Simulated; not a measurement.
# Ca6Al13Ag4, r2SCAN: a self-consistent calculation at fixed positions

Program: an electronic-structure code (development build), plane waves with its own PAW datasets. The cell is a crystal's, with a point defect. It was generated, and needn't be a real material.

## Input

Lengths are in Å, energies in eV and positions fractional. Keys for the starting density, mixing and convergence are left out.

```yaml
crystal:
  lattice:
    - [8.71927, 4.885951, -0.116411]
    - [-2.879539, 4.839385, 0.116302]
    - [-0.198513, -3.127267, 8.910108]
  atoms:
    - { symbol: Ca, position: [0.073551, 0.218331, 0.42287] }
    - { symbol: Ca, position: [0.553837, 0.727358, 0.441954] }
    - { symbol: Ca, position: [0.435192, 0.308323, 0.57089] }
    - { symbol: Ca, position: [0.917992, 0.761567, 0.545973] }
    - { symbol: Al, position: [0.287293, 0.908231, 0.249334] }
    - { symbol: Al, position: [0.777806, 0.348399, 0.262522] }
    - { symbol: Al, position: [0.051125, 0.631587, 0.26744] }
    - { symbol: Al, position: [0.568963, 0.171386, 0.252136] }
    - { symbol: Al, position: [0.286755, 0.380964, 0.269254] }
    - { symbol: Al, position: [0.787401, 0.872342, 0.245713] }
    - { symbol: Al, position: [0.45119, 0.890615, 0.766629] }
    - { symbol: Al, position: [0.935487, 0.376598, 0.750047] }
    - { symbol: Al, position: [0.23695, 0.623214, 0.73556] }
    - { symbol: Al, position: [0.704934, 0.125002, 0.765216] }
    - { symbol: Al, position: [0.216215, 0.14401, 0.760603] }
    - { symbol: Al, position: [0.716626, 0.648778, 0.755302] }
    - { symbol: Al, position: [0.764018, 0.264175, 0.501034] }
    - { symbol: Ca, position: [0.983495, 0.973428, 0.99463] }
    - { symbol: Ca, position: [0.506602, 0.527805, 0.009943] }
    - { symbol: Ag, position: [0.176473, 0.483027, 0.996883] }
    - { symbol: Ag, position: [0.666105, 0.006604, 0.003506] }
    - { symbol: Ag, position: [0.312425, 0.988813, 0.982817] }
    - { symbol: Ag, position: [0.824861, 0.500738, 0.998481] }
kpoints:
  mp_grid: { grid: [2, 4, 2], shift: [0.5, 0.5, 0.0] }
magnetization:
  spin_polarized: false
scf:
  occupations: { method: fermi_dirac, width: 0.0111 }
  lower_state_search: "off"
hamiltonian:
  pseudopotentials: { kind: paw }
  xc: r2scan
basis:
  ecutwfc: 500
```

## Result

- Free energy: -48374.5391 eV per cell, -2103.2408 eV per atom (its zero depends on the PAW datasets)
- Energy extrapolated to zero smearing: -48374.5360 eV per cell
- Valence electrons: 175
- k-points at the start of the run: 8
- Spin: not polarised

Electrons near each atom are the smooth valence density's integral over a sphere (radii in Å: Ca 1.40, Al 1.40, Ag 1.40). The spheres may overlap, only waves up to 11 Å⁻¹ are summed, and the values aren't ionic charges.

| Atom | Electrons |
|---|---|
| Ca 1 | 8.48 |
| Ca 2 | 8.46 |
| Ca 3 | 8.48 |
| Ca 4 | 8.49 |
| Al 5 | 1.96 |
| Al 6 | 2.30 |
| Al 7 | 1.93 |
| Al 8 | 2.17 |
| Al 9 | 1.99 |
| Al 10 | 2.06 |
| Al 11 | 2.10 |
| Al 12 | 2.03 |
| Al 13 | 2.01 |
| Al 14 | 2.09 |
| Al 15 | 2.04 |
| Al 16 | 2.07 |
| Al 17 | 2.19 |
| Ca 18 | 8.35 |
| Ca 19 | 8.35 |
| Ag 20 | 18.10 |
| Ag 21 | 18.27 |
| Ag 22 | 18.21 |
| Ag 23 | 18.17 |

Long-wave Fourier components of the smooth valence density, as its integral over the cell times exp(-iG·r), in electrons:

| h k l | d, Å | Re | Im |
|---|---|---|---|
| 1 0 0 | 9.781 | -1.08 | 3.02 |
| 0 0 1 | 8.941 | 53.9 | 0.82 |
| 1 0 -1 | 7.396 | -1.55 | 0.13 |
| 1 0 1 | 6.015 | 2.13 | -3.49 |
| 0 1 0 | 5.430 | -1.82 | -0.59 |
| 0 1 -1 | 5.305 | 3.24 | 1.56 |
| 1 -1 0 | 4.915 | -2.96 | 1.17 |
| 2 0 0 | 4.890 | -12.7 | 0.21 |
| 1 1 -1 | 4.752 | -5.36 | 0.05 |
| 2 0 -1 | 4.716 | -30.1 | -0.89 |
| 1 1 0 | 4.596 | -21.5 | -1.41 |
| 1 -1 1 | 4.579 | -20.1 | -1.08 |
| 0 0 2 | 4.471 | 81.1 | 5.92 |
| 1 0 -2 | 4.423 | -4.11 | -0.65 |

This state isn't known to be the ground state.
